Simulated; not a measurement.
# Rh3Sc, PBE with spin-orbit coupling: a self-consistent calculation at fixed positions

Program: an electronic-structure code (development build), plane waves with its own PAW datasets. The cell matches entry 2310176 of the Crystallography Open Database, at 1.020 times its volume per atom.

## Input

Lengths are in Å, energies in eV and positions fractional. Keys for the starting density, mixing and convergence are left out.

```yaml
crystal:
  lattice:
    - [3.926166, 0.0, 0.0]
    - [0.0, 3.926166, 0.0]
    - [0.0, 0.0, 3.926166]
  atoms:
    - { symbol: Rh, position: [0.0, 0.5, 0.5], spin: 1, spin_axis: [0.0, 0.0, 1.0] }
    - { symbol: Rh, position: [0.5, 0.0, 0.5], spin: 1, spin_axis: [0.0, 0.0, 1.0] }
    - { symbol: Rh, position: [0.5, 0.5, 0.0], spin: 1, spin_axis: [0.0, 0.0, 1.0] }
    - { symbol: Sc, position: [0.0, 0.0, 0.0] }
kpoints:
  mp_grid: { grid: [5, 5, 5], shift: [0.0, 0.0, 0.0] }
magnetization:
  noncollinear: true
  spin_orbit: true
scf:
  occupations: { method: fermi_dirac }
hamiltonian:
  pseudopotentials: { kind: paw_fr }
  xc: pbe
basis:
  ecutwfc: 420
```

## Result

- Free energy: -21352.4037 eV per cell, -5338.1009 eV per atom (its zero depends on the PAW datasets)
- Energy extrapolated to zero smearing: -21352.3403 eV per cell
- Valence electrons: 62
- k-points at the start of the run: 18
- Spin: spinor wavefunctions, with every site's spin moment under 0.01 μB

Electrons near each atom are the smooth valence density's integral over a sphere (radii in Å: Rh 1.40, Sc 1.40). The spheres may overlap, only waves up to 11 Å⁻¹ are summed, and the values aren't ionic charges.

| Atom | Electrons |
|---|---|
| Rh 1 | 16.33 |
| Rh 2 | 16.33 |
| Rh 3 | 16.33 |
| Sc 4 | 9.87 |

Long-wave Fourier components of the smooth valence density, as its integral over the cell times exp(-iG·r), in electrons:

| h k l | d, Å | Re | Im |
|---|---|---|---|
| 0 0 1 | 3.926 | -5.11 | 0.00 |
| 0 1 0 | 3.926 | -5.11 | 0.00 |
| 1 0 0 | 3.926 | -5.11 | 0.00 |
| 0 1 1 | 2.776 | -4.08 | 0.00 |
| 0 1 -1 | 2.776 | -4.08 | 0.00 |
| 1 0 1 | 2.776 | -4.08 | 0.00 |
| 1 0 -1 | 2.776 | -4.08 | 0.00 |
| 1 1 0 | 2.776 | -4.08 | 0.00 |
| 1 -1 0 | 2.776 | -4.08 | 0.00 |
| 1 1 1 | 2.267 | 28.5 | 0.00 |
| 1 1 -1 | 2.267 | 28.5 | 0.00 |
| 1 -1 1 | 2.267 | 28.5 | 0.00 |
| 1 -1 -1 | 2.267 | 28.5 | 0.00 |
| 0 0 2 | 1.963 | 23.3 | 0.00 |

This state isn't known to be the ground state.
